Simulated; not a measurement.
# LuGeIr4, r2SCAN: a self-consistent calculation at fixed positions

Program: an electronic-structure code (development build), plane waves with its own PAW datasets. The cell is a known structure type with other elements put in, then strained and with its atoms displaced. It was generated, and needn't be a real material.

## Input

Lengths are in Å, energies in eV and positions fractional. Keys for the starting density, mixing and convergence are left out.

```yaml
crystal:
  lattice:
    - [-0.014643, 3.619722, 3.571597]
    - [3.547454, 0.017307, 3.539647]
    - [3.55304, 3.593358, 0.011721]
  atoms:
    - { symbol: Lu, position: [0.006279, 0.998131, 0.995206] }
    - { symbol: Ge, position: [0.24602, 0.25734, 0.247693] }
    - { symbol: Ir, position: [0.617757, 0.618292, 0.620521] }
    - { symbol: Ir, position: [0.137943, 0.618742, 0.622389] }
    - { symbol: Ir, position: [0.623583, 0.621879, 0.123698] }
    - { symbol: Ir, position: [0.628416, 0.136534, 0.622068] }
kpoints:
  mp_grid: { grid: [4, 5, 5], shift: [0.0, 0.0, 0.5] }
magnetization:
  spin_polarized: false
scf:
  occupations: { method: fermi_dirac }
  lower_state_search: "off"
hamiltonian:
  pseudopotentials: { kind: paw }
  xc: r2scan
basis:
  ecutwfc: 500
```

## Result

- Free energy: -66841.7577 eV per cell, -11140.2929 eV per atom (its zero depends on the PAW datasets)
- Energy extrapolated to zero smearing: -66841.6825 eV per cell
- Valence electrons: 107
- k-points at the start of the run: 51
- Spin: not polarised

Electrons near each atom are the smooth valence density's integral over a sphere (radii in Å: Lu 1.40, Ge 1.40, Ir 1.40). The spheres may overlap, only waves up to 11 Å⁻¹ are summed, and the values aren't ionic charges.

| Atom | Electrons |
|---|---|
| Lu 1 | 23.17 |
| Ge 2 | 12.89 |
| Ir 3 | 16.59 |
| Ir 4 | 16.57 |
| Ir 5 | 16.57 |
| Ir 6 | 16.60 |

Long-wave Fourier components of the smooth valence density, as its integral over the cell times exp(-iG·r), in electrons:

| h k l | d, Å | Re | Im |
|---|---|---|---|
| 1 0 0 | 4.148 | 1.37 | 4.97 |
| 1 1 1 | 4.125 | 0.59 | -5.12 |
| 0 0 1 | 4.108 | 1.84 | 6.83 |
| 0 1 0 | 4.099 | 0.10 | 5.41 |
| 1 0 1 | 3.598 | 9.78 | -0.58 |
| 0 1 1 | 3.558 | 10.1 | 1.15 |
| 1 1 0 | 3.550 | 11.2 | -0.32 |
| 2 1 1 | 2.542 | 24.1 | -1.29 |
| 1 -1 0 | 2.533 | 23.9 | 0.35 |
| 1 1 2 | 2.526 | 24.0 | -1.55 |
| 1 0 -1 | 2.520 | 23.8 | -0.35 |
| 0 1 -1 | 2.511 | 23.8 | 0.16 |
| 1 2 1 | 2.506 | 23.9 | 0.25 |
| 2 0 1 | 2.175 | 22.7 | 16.0 |

This state isn't known to be the ground state.
